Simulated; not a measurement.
# ScGaNi2, a composed functional: a self-consistent calculation at fixed positions

Program: an electronic-structure code (development build), plane waves with its own PAW datasets. The cell matches entry 1523490 of the Crystallography Open Database, at 1.014 times its volume per atom.

## Input

Lengths are in Å, energies in eV and positions fractional. Keys for the starting density, mixing and convergence are left out.

```yaml
crystal:
  lattice:
    - [0.0, 3.026545, 3.026545]
    - [3.026545, 0.0, 3.026545]
    - [3.026545, 3.026545, 0.0]
  atoms:
    - { symbol: Sc, position: [0.5, 0.5, 0.5] }
    - { symbol: Ga, position: [0.0, 0.0, 0.0] }
    - { symbol: Ni, position: [0.25, 0.25, 0.25] }
    - { symbol: Ni, position: [0.75, 0.75, 0.75] }
kpoints:
  mp_grid: { grid: [3, 3, 3], shift: [0, 0, 0] }
magnetization:
  spin_polarized: false
scf:
  occupations: { method: gaussian, width: 0.142 }
hamiltonian:
  pseudopotentials: { kind: paw }
  xc: { preset: r2scan0, exx: 0.151 }
basis:
  ecutwfc: 500
```

## Result

The hybrid ran on the mesh above. Its free energy and density were then corrected to a 5×5×5 mesh, by adding the change that an r2SCAN run showed between the two meshes.

- Free energy: -17618.7175 eV per cell, -4404.6794 eV per atom (its zero depends on the PAW datasets)
- Valence electrons: 60
- k-points at the start of the run: 4
- Spin: not polarised

Electrons near each atom are the smooth valence density's integral over a sphere (radii in Å: Sc 1.40, Ga 1.40, Ni 1.38). The spheres may overlap, only waves up to 11 Å⁻¹ are summed, and the values aren't ionic charges.

| Atom | Electrons |
|---|---|
| Sc 1 | 9.79 |
| Ga 2 | 12.28 |
| Ni 3 | 17.79 |
| Ni 4 | 17.79 |

Long-wave Fourier components of the smooth valence density, as its integral over the cell times exp(-iG·r), in electrons:

| h k l | d, Å | Re | Im |
|---|---|---|---|
| 0 0 1 | 3.495 | 2.74 | 0.00 |
| 0 1 0 | 3.495 | 2.74 | 0.00 |
| 1 0 0 | 3.495 | 2.74 | 0.00 |
| 1 1 1 | 3.495 | 2.74 | 0.00 |
| 0 1 1 | 3.026 | -12.0 | 0.00 |
| 1 0 1 | 3.026 | -12.0 | 0.00 |
| 1 1 0 | 3.026 | -12.0 | 0.00 |
| 0 1 -1 | 2.140 | 33.8 | 0.00 |
| 1 0 -1 | 2.140 | 33.8 | 0.00 |
| 1 1 2 | 2.140 | 33.8 | 0.00 |
| 1 -1 0 | 2.140 | 33.8 | 0.00 |
| 1 2 1 | 2.140 | 33.8 | 0.00 |
| 2 1 1 | 2.140 | 33.8 | 0.00 |
| 0 1 2 | 1.825 | 2.91 | 0.00 |

This state isn't known to be the ground state.
